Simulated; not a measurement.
# Sr4Cu2O6, r2SCAN +U: a self-consistent calculation at fixed positions

Program: an electronic-structure code (development build), plane waves with its own PAW datasets. The cell matches entry 2002247 of the Crystallography Open Database, at 0.978 times its volume per atom.

## Input

Lengths are in Å, energies in eV and positions fractional. Keys for the starting density, mixing and convergence are left out.

```yaml
crystal:
  lattice:
    - [0.0, 0.0, 3.45870427]
    - [12.59226391, 0.0, 0.0]
    - [0.0, 3.88248238, 0.0]
  atoms:
    - { symbol: Sr, position: [0.0, 0.3524, 0.5], spin: 0.31 }
    - { symbol: Sr, position: [0.5, 0.8524, 0.0], spin: 0.31 }
    - { symbol: Sr, position: [0.0, 0.6476, 0.5], spin: 0.31 }
    - { symbol: Sr, position: [0.5, 0.1476, 0.0], spin: 0.31 }
    - { symbol: Cu, position: [0.0, 0.0, 0.5], spin: 0.31 }
    - { symbol: Cu, position: [0.5, 0.5, 0.0], spin: 0.31 }
    - { symbol: O, position: [0.0, 0.154, 0.5], spin: 0.31 }
    - { symbol: O, position: [0.5, 0.654, 0.0], spin: 0.31 }
    - { symbol: O, position: [0.0, 0.846, 0.5], spin: 0.31 }
    - { symbol: O, position: [0.5, 0.346, 0.0], spin: 0.31 }
    - { symbol: O, position: [0.0, 0.0, 0.0], spin: 0.31 }
    - { symbol: O, position: [0.5, 0.5, 0.5], spin: 0.31 }
kpoints:
  mp_grid: { grid: [5, 2, 5], shift: [0.0, 0.0, 0.0] }
magnetization:
  spin_polarized: true
scf:
  occupations: { method: methfessel_paxton, width: 0.0799 }
  lower_state_search: "off"
hamiltonian:
  pseudopotentials: { kind: paw }
  xc: r2scan
  hubbard:
    projectors: all-electron-ortho-atomic
    sites: [{ species: Cu, l: d, u_eff: 3.46 }]
basis:
  ecutwfc: 500
```

## Result

- Free energy: -30904.9209 eV per cell, -2575.4101 eV per atom (its zero depends on the PAW datasets)
- Valence electrons: 114
- Spin: collinear
- Total spin moment of the cell: about 1.2 μB

Electrons near each atom are the smooth valence density's integral over a sphere (radii in Å: Sr 1.40, Cu 1.40, O 0.95). The spheres may overlap, only waves up to 11 Å⁻¹ are summed, and the values aren't ionic charges. The spin moments are the program's own, from other spheres that don't overlap.

| Atom | Electrons | Spin moment, μB |
|---|---|---|
| Sr 1 | 8.15 | 0.00 |
| Sr 2 | 8.15 | 0.00 |
| Sr 3 | 8.15 | 0.00 |
| Sr 4 | 8.15 | 0.00 |
| Cu 5 | 19.22 | 0.40 |
| Cu 6 | 19.22 | 0.40 |
| O 7 | 5.69 | 0.05 |
| O 8 | 5.69 | 0.05 |
| O 9 | 5.69 | 0.05 |
| O 10 | 5.69 | 0.05 |
| O 11 | 5.73 | 0.10 |
| O 12 | 5.73 | 0.10 |

Long-wave Fourier components of the smooth valence density, as its integral over the cell times exp(-iG·r), in electrons:

| h k l | d, Å | Re | Im |
|---|---|---|---|
| 0 2 0 | 6.296 | 29.5 | 0.00 |
| 0 1 1 | 3.710 | -18.8 | 0.00 |
| 0 1 -1 | 3.710 | -18.8 | 0.00 |
| 1 1 0 | 3.335 | 38.4 | 0.00 |
| 1 -1 0 | 3.335 | 38.4 | 0.00 |
| 0 4 0 | 3.148 | 7.94 | 0.00 |
| 0 3 1 | 2.850 | -18.6 | 0.00 |
| 0 3 -1 | 2.850 | -18.6 | 0.00 |
| 1 3 0 | 2.669 | 34.5 | 0.00 |
| 1 -3 0 | 2.669 | 34.5 | 0.00 |
| 1 0 1 | 2.583 | -50.4 | 0.00 |
| 1 0 -1 | 2.583 | -50.4 | 0.00 |
| 1 2 1 | 2.389 | -8.94 | 0.00 |
| 1 2 -1 | 2.389 | -8.94 | 0.00 |

This state isn't known to be the ground state.
